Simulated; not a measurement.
# F6LaVRb2, B3LYP5: a self-consistent calculation at fixed positions

Program: an electronic-structure code (development build), plane waves with its own PAW datasets. The cell is a known structure type with other elements put in, at an estimated volume. It was generated, and needn't be a real material.

## Input

Lengths are in Å, energies in eV and positions fractional. Keys for the starting density, mixing and convergence are left out.

```yaml
crystal:
  lattice:
    - [0.0, 4.367117, 4.367117]
    - [4.367117, 0.0, 4.367117]
    - [4.367117, 4.367117, 0.0]
  atoms:
    - { symbol: F, position: [0.77, 0.23, 0.23] }
    - { symbol: F, position: [0.23, 0.77, 0.23] }
    - { symbol: F, position: [0.23, 0.77, 0.77] }
    - { symbol: F, position: [0.77, 0.23, 0.77] }
    - { symbol: F, position: [0.23, 0.23, 0.77] }
    - { symbol: F, position: [0.77, 0.77, 0.23] }
    - { symbol: La, position: [0.5, 0.5, 0.5] }
    - { symbol: V, position: [0.0, 0.0, 0.0] }
    - { symbol: Rb, position: [0.25, 0.25, 0.25] }
    - { symbol: Rb, position: [0.75, 0.75, 0.75] }
kpoints:
  mp_grid: { grid: [2, 2, 2], shift: [0, 0, 0] }
magnetization:
  spin_polarized: false
scf:
  occupations: { method: fermi_dirac }
hamiltonian:
  pseudopotentials: { kind: paw }
  xc: b3lyp5
basis:
  ecutwfc: 420
```

## Result

The hybrid ran on the mesh above. Its free energy and density were then corrected to a 4×4×4 mesh, by adding the change that a BLYP run showed between the two meshes.

- Free energy: -20594.1329 eV per cell, -2059.4133 eV per atom (its zero depends on the PAW datasets)
- Valence electrons: 84
- k-points at the start of the run: 3
- Spin: not polarised

Electrons near each atom are the smooth valence density's integral over a sphere (radii in Å: F 0.96, La 1.40, V 1.40, Rb 1.40). The spheres may overlap, only waves up to 11 Å⁻¹ are summed, and the values aren't ionic charges.

| Atom | Electrons |
|---|---|
| F 1 | 6.77 |
| F 2 | 6.77 |
| F 3 | 6.77 |
| F 4 | 6.77 |
| F 5 | 6.77 |
| F 6 | 6.77 |
| La 7 | 8.29 |
| V 8 | 12.75 |
| Rb 9 | 7.47 |
| Rb 10 | 7.47 |

Long-wave Fourier components of the smooth valence density, as its integral over the cell times exp(-iG·r), in electrons:

| h k l | d, Å | Re | Im |
|---|---|---|---|
| 0 0 1 | 5.043 | 8.47 | 0.00 |
| 0 1 0 | 5.043 | 8.47 | 0.00 |
| 1 0 0 | 5.043 | 8.47 | 0.00 |
| 1 1 1 | 5.043 | 8.47 | 0.00 |
| 0 1 1 | 4.367 | 17.9 | 0.00 |
| 1 0 1 | 4.367 | 17.9 | 0.00 |
| 1 1 0 | 4.367 | 17.9 | 0.00 |
| 0 1 -1 | 3.088 | 10.9 | 0.00 |
| 1 0 -1 | 3.088 | 10.9 | 0.00 |
| 1 1 2 | 3.088 | 10.9 | 0.00 |
| 1 2 1 | 3.088 | 10.9 | 0.00 |
| 1 -1 0 | 3.088 | 10.9 | 0.00 |
| 2 1 1 | 3.088 | 10.9 | 0.00 |
| 0 1 2 | 2.634 | 3.23 | 0.00 |

This state isn't known to be the ground state.
